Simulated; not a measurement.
# GeNbPdAlAsO4, r2SCAN: a self-consistent calculation at fixed positions

Program: an electronic-structure code (development build), plane waves with its own PAW datasets. The cell is a stack of two films. It was generated, and needn't be a real material.

## Input

Lengths are in Å, energies in eV and positions fractional. Keys for the starting density, mixing and convergence are left out.

```yaml
crystal:
  lattice:
    - [4.476376, -0.047423, 0.028947]
    - [-2.228296, 3.912438, 0.012619]
    - [0.051495, 0.054566, 7.739201]
  atoms:
    - { symbol: Ge, position: [0.699875, 0.157477, 0.135397] }
    - { symbol: Nb, position: [0.992604, 0.834679, 0.097531] }
    - { symbol: Pd, position: [0.334305, 0.521998, 0.283637] }
    - { symbol: Al, position: [0.433562, 0.656546, 0.917915] }
    - { symbol: As, position: [0.138731, 0.076017, 0.747601] }
    - { symbol: O, position: [0.359629, 0.215722, 0.50269] }
    - { symbol: O, position: [0.968584, 0.546242, 0.395649] }
    - { symbol: O, position: [0.048744, 0.52899, 0.884786] }
    - { symbol: O, position: [0.612718, 0.915826, 0.701483] }
kpoints:
  mp_grid: { grid: [5, 5, 3], shift: [0.5, 0.0, 0.0] }
magnetization:
  spin_polarized: false
scf:
  occupations: { method: gaussian, width: 0.1282 }
  lower_state_search: "off"
hamiltonian:
  pseudopotentials: { kind: paw }
  xc: r2scan
basis:
  ecutwfc: 500
```

## Result

- Free energy: -23521.8296 eV per cell, -2613.5366 eV per atom (its zero depends on the PAW datasets)
- Energy extrapolated to zero smearing: -23521.8086 eV per cell
- Valence electrons: 87
- k-points at the start of the run: 38
- Spin: not polarised

Electrons near each atom are the smooth valence density's integral over a sphere (radii in Å: Ge 1.40, Nb 1.40, Pd 1.40, Al 1.40, As 1.40, O 0.95). The spheres may overlap, only waves up to 11 Å⁻¹ are summed, and the values aren't ionic charges.

| Atom | Electrons |
|---|---|
| Ge 1 | 13.16 |
| Nb 2 | 11.43 |
| Pd 3 | 17.42 |
| Al 4 | 3.97 |
| As 5 | 13.71 |
| O 6 | 5.39 |
| O 7 | 5.45 |
| O 8 | 5.82 |
| O 9 | 5.52 |

Long-wave Fourier components of the smooth valence density, as its integral over the cell times exp(-iG·r), in electrons:

| h k l | d, Å | Re | Im |
|---|---|---|---|
| 0 0 1 | 7.738 | 8.47 | -11.9 |
| 1 -1 0 | 3.893 | 1.91 | 4.24 |
| 0 1 0 | 3.888 | 1.99 | -4.16 |
| 0 0 2 | 3.869 | -18.7 | -6.14 |
| 1 0 0 | 3.866 | 7.21 | -11.0 |
| 0 1 1 | 3.494 | 8.69 | 22.4 |
| 1 -1 1 | 3.484 | 0.78 | 7.63 |
| 1 0 1 | 3.484 | 12.5 | 17.3 |
| 1 -1 -1 | 3.472 | -14.4 | -8.68 |
| 0 1 -1 | 3.455 | 5.16 | -15.1 |
| 1 0 -1 | 3.433 | 4.90 | 2.37 |
| 0 1 2 | 2.762 | -6.05 | -22.0 |
| 1 0 2 | 2.760 | 17.5 | 13.7 |
| 1 -1 2 | 2.750 | -11.0 | -14.2 |

This state isn't known to be the ground state.
